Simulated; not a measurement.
# Li2Zn2P, r2SCAN: a self-consistent calculation at fixed positions

Program: an electronic-structure code (development build), plane waves with its own PAW datasets. The cell is a crystal's, with a point defect. It was generated, and needn't be a real material.

## Input

Lengths are in Å, energies in eV and positions fractional. Keys for the starting density, mixing and convergence are left out.

```yaml
crystal:
  lattice:
    - [-2.950129, -0.035842, 2.887445]
    - [2.921951, -0.053295, 2.859268]
    - [-0.017453, 5.974344, -0.089136]
  atoms:
    - { symbol: Li, position: [0.006848, 0.499665, 0.728939] }
    - { symbol: Li, position: [0.495245, 0.967401, 0.240205] }
    - { symbol: Zn, position: [0.973063, 0.444711, 0.268144] }
    - { symbol: Zn, position: [0.535721, 0.022831, 0.750242] }
    - { symbol: P, position: [0.505988, 0.514363, 0.496533] }
kpoints:
  mp_grid: { grid: [4, 5, 3], shift: [0.0, 0.0, 0.5] }
magnetization:
  spin_polarized: false
scf:
  occupations: { method: fermi_dirac }
  lower_state_search: "off"
hamiltonian:
  pseudopotentials: { kind: paw }
  xc: r2scan
basis:
  ecutwfc: 500
```

## Result

- Free energy: -7821.1910 eV per cell, -1564.2382 eV per atom (its zero depends on the PAW datasets)
- Energy extrapolated to zero smearing: -7821.1625 eV per cell
- Valence electrons: 35
- k-points at the start of the run: 31
- Spin: not polarised

Electrons near each atom are the smooth valence density's integral over a sphere (radii in Å: Li 1.40, Zn 1.40, P 1.39). The spheres may overlap, only waves up to 11 Å⁻¹ are summed, and the values aren't ionic charges.

| Atom | Electrons |
|---|---|
| Li 1 | 2.69 |
| Li 2 | 2.66 |
| Zn 3 | 11.11 |
| Zn 4 | 11.07 |
| P 5 | 4.61 |

Long-wave Fourier components of the smooth valence density, as its integral over the cell times exp(-iG·r), in electrons:

| h k l | d, Å | Re | Im |
|---|---|---|---|
| 0 0 1 | 5.972 | -5.21 | -0.04 |
| 1 0 0 | 4.127 | -2.95 | 3.80 |
| 0 1 0 | 4.086 | -2.50 | -4.02 |
| 1 0 -1 | 3.423 | 1.42 | 13.4 |
| 0 1 -1 | 3.414 | 5.07 | -13.4 |
| 1 0 1 | 3.367 | 0.42 | -13.8 |
| 0 1 1 | 3.332 | 2.26 | 13.5 |
| 0 0 2 | 2.986 | -18.2 | 1.33 |
| 1 -1 0 | 2.936 | -18.3 | 2.66 |
| 1 1 0 | 2.872 | -16.7 | -1.68 |
| 1 -1 1 | 2.641 | 0.74 | -0.39 |
| 1 -1 -1 | 2.628 | -1.20 | 0.00 |
| 1 1 -1 | 2.620 | 6.80 | 1.18 |
| 1 1 1 | 2.558 | -7.18 | -0.04 |

This state isn't known to be the ground state.
